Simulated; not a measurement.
# Cu3PdSe4, PBE0: a self-consistent calculation at fixed positions

Program: an electronic-structure code (development build), plane waves with its own PAW datasets. The cell is a known structure type with other elements put in, then strained and with its atoms displaced. It was generated, and needn't be a real material.

## Input

Lengths are in Å, energies in eV and positions fractional. Keys for the starting density, mixing and convergence are left out.

```yaml
crystal:
  lattice:
    - [5.608174, -0.003096, -0.174243]
    - [-0.003096, 5.444912, -0.054103]
    - [-0.174243, -0.054103, 5.368481]
  atoms:
    - { symbol: Cu, position: [0.990564, 0.493904, 0.505413] }
    - { symbol: Cu, position: [0.496603, 0.98941, 0.495145] }
    - { symbol: Cu, position: [0.496868, 0.506259, 0.990988] }
    - { symbol: Pd, position: [0.488696, 0.490218, 0.503635] }
    - { symbol: Se, position: [0.249445, 0.244953, 0.247169] }
    - { symbol: Se, position: [0.258689, 0.741768, 0.749038] }
    - { symbol: Se, position: [0.7525, 0.741766, 0.266135] }
    - { symbol: Se, position: [0.747199, 0.266379, 0.753074] }
kpoints:
  mp_grid: { grid: [2, 2, 2], shift: [0, 0, 0] }
magnetization:
  spin_polarized: false
scf:
  occupations: { method: fermi_dirac }
hamiltonian:
  pseudopotentials: { kind: paw }
  xc: pbe0
basis:
  ecutwfc: 420
```

## Result

The hybrid ran on the mesh above. Its free energy and density were then corrected to a 3×4×4 mesh, by adding the change that a PBE run showed between the two meshes.

- Free energy: -48728.8492 eV per cell, -6091.1061 eV per atom (its zero depends on the PAW datasets)
- Valence electrons: 139
- k-points at the start of the run: 8
- Spin: not polarised

Electrons near each atom are the smooth valence density's integral over a sphere (radii in Å: Cu 1.40, Pd 1.40, Se 1.40). The spheres may overlap, only waves up to 11 Å⁻¹ are summed, and the values aren't ionic charges.

| Atom | Electrons |
|---|---|
| Cu 1 | 18.92 |
| Cu 2 | 18.83 |
| Cu 3 | 18.96 |
| Pd 4 | 17.85 |
| Se 5 | 15.20 |
| Se 6 | 15.26 |
| Se 7 | 15.17 |
| Se 8 | 15.23 |

Long-wave Fourier components of the smooth valence density, as its integral over the cell times exp(-iG·r), in electrons:

| h k l | d, Å | Re | Im |
|---|---|---|---|
| 1 0 0 | 5.600 | -33.8 | -0.78 |
| 0 1 0 | 5.444 | -35.3 | 0.27 |
| 0 0 1 | 5.360 | -33.7 | 1.46 |
| 1 0 -1 | 4.001 | -2.27 | 0.22 |
| 1 -1 0 | 3.907 | -2.33 | 0.08 |
| 1 1 0 | 3.899 | -2.49 | -3.47 |
| 0 1 -1 | 3.858 | -2.26 | 3.17 |
| 0 1 1 | 3.782 | -2.48 | -4.66 |
| 1 0 1 | 3.755 | -2.56 | -2.43 |
| 1 1 -1 | 3.245 | 33.8 | -45.5 |
| 1 -1 -1 | 3.203 | 32.6 | 44.2 |
| 1 -1 1 | 3.113 | 30.4 | -42.6 |
| 1 1 1 | 3.069 | 33.5 | 45.8 |
| 2 0 0 | 2.800 | 11.8 | 5.40 |

This state isn't known to be the ground state.
